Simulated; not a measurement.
# LaNiRh2Si, HSE06: a self-consistent calculation at fixed positions

Program: an electronic-structure code (development build), plane waves with its own PAW datasets. The cell is a crystal's, with a point defect. It was generated, and needn't be a real material.

## Input

Lengths are in Å, energies in eV and positions fractional. Keys for the starting density, mixing and convergence are left out.

```yaml
crystal:
  lattice:
    - [4.341286, -0.006687, -0.019377]
    - [-0.006687, 4.329458, 0.039692]
    - [-0.019377, 0.039692, 4.340472]
  atoms:
    - { symbol: La, position: [0.988538, 0.001709, 0.001107] }
    - { symbol: Ni, position: [0.000129, 0.503954, 0.503753], spin: 2.0 }
    - { symbol: Rh, position: [0.459094, 0.009748, 0.468899], spin: -1.0 }
    - { symbol: Rh, position: [0.471589, 0.497846, 0.002772], spin: 1.0 }
    - { symbol: Si, position: [0.494493, 0.535447, 0.497919] }
kpoints:
  mp_grid: { grid: [3, 3, 3], shift: [0, 0, 0] }
magnetization:
  spin_polarized: true
scf:
  occupations: { method: fermi_dirac }
hamiltonian:
  pseudopotentials: { kind: paw }
  xc: hse06
basis:
  ecutwfc: 420
```

## Result

The hybrid ran on the mesh above. Its free energy and density were then corrected to a 4×4×4 mesh, by adding the change that a PBE run showed between the two meshes.

- Free energy: -25540.7532 eV per cell, -5108.1506 eV per atom (its zero depends on the PAW datasets)
- Valence electrons: 67
- k-points at the start of the run: 14
- Spin: collinear
- Total spin moment of the cell: about -0.4 μB

Electrons near each atom are the smooth valence density's integral over a sphere (radii in Å: La 1.40, Ni 1.38, Rh 1.40, Si 1.40). The spheres may overlap, only waves up to 11 Å⁻¹ are summed, and the values aren't ionic charges. The spin moments are the program's own, from other spheres that don't overlap.

| Atom | Electrons | Spin moment, μB |
|---|---|---|
| La 1 | 8.22 | -0.01 |
| Ni 2 | 17.90 | -0.27 |
| Rh 3 | 16.70 | 0.00 |
| Rh 4 | 16.66 | -0.04 |
| Si 5 | 5.18 | -0.01 |

Long-wave Fourier components of the smooth valence density, as its integral over the cell times exp(-iG·r), in electrons:

| h k l | d, Å | Re | Im |
|---|---|---|---|
| 1 0 0 | 4.341 | -6.54 | -5.50 |
| 0 0 1 | 4.340 | -11.1 | -2.59 |
| 0 1 0 | 4.329 | -11.3 | -0.18 |
| 0 1 1 | 3.093 | -2.78 | -2.46 |
| 1 0 -1 | 3.083 | -8.40 | -1.43 |
| 1 -1 0 | 3.070 | -8.27 | -1.31 |
| 1 1 0 | 3.061 | -8.64 | 0.30 |
| 1 0 1 | 3.056 | -9.59 | 3.69 |
| 0 1 -1 | 3.037 | -2.49 | 2.10 |
| 1 -1 -1 | 2.529 | 32.7 | 3.45 |
| 1 1 1 | 2.509 | 31.8 | 4.65 |
| 1 1 -1 | 2.493 | 32.3 | 2.16 |
| 1 -1 1 | 2.484 | 31.1 | 5.72 |
| 2 0 0 | 2.171 | 26.8 | 6.54 |

This state isn't known to be the ground state.
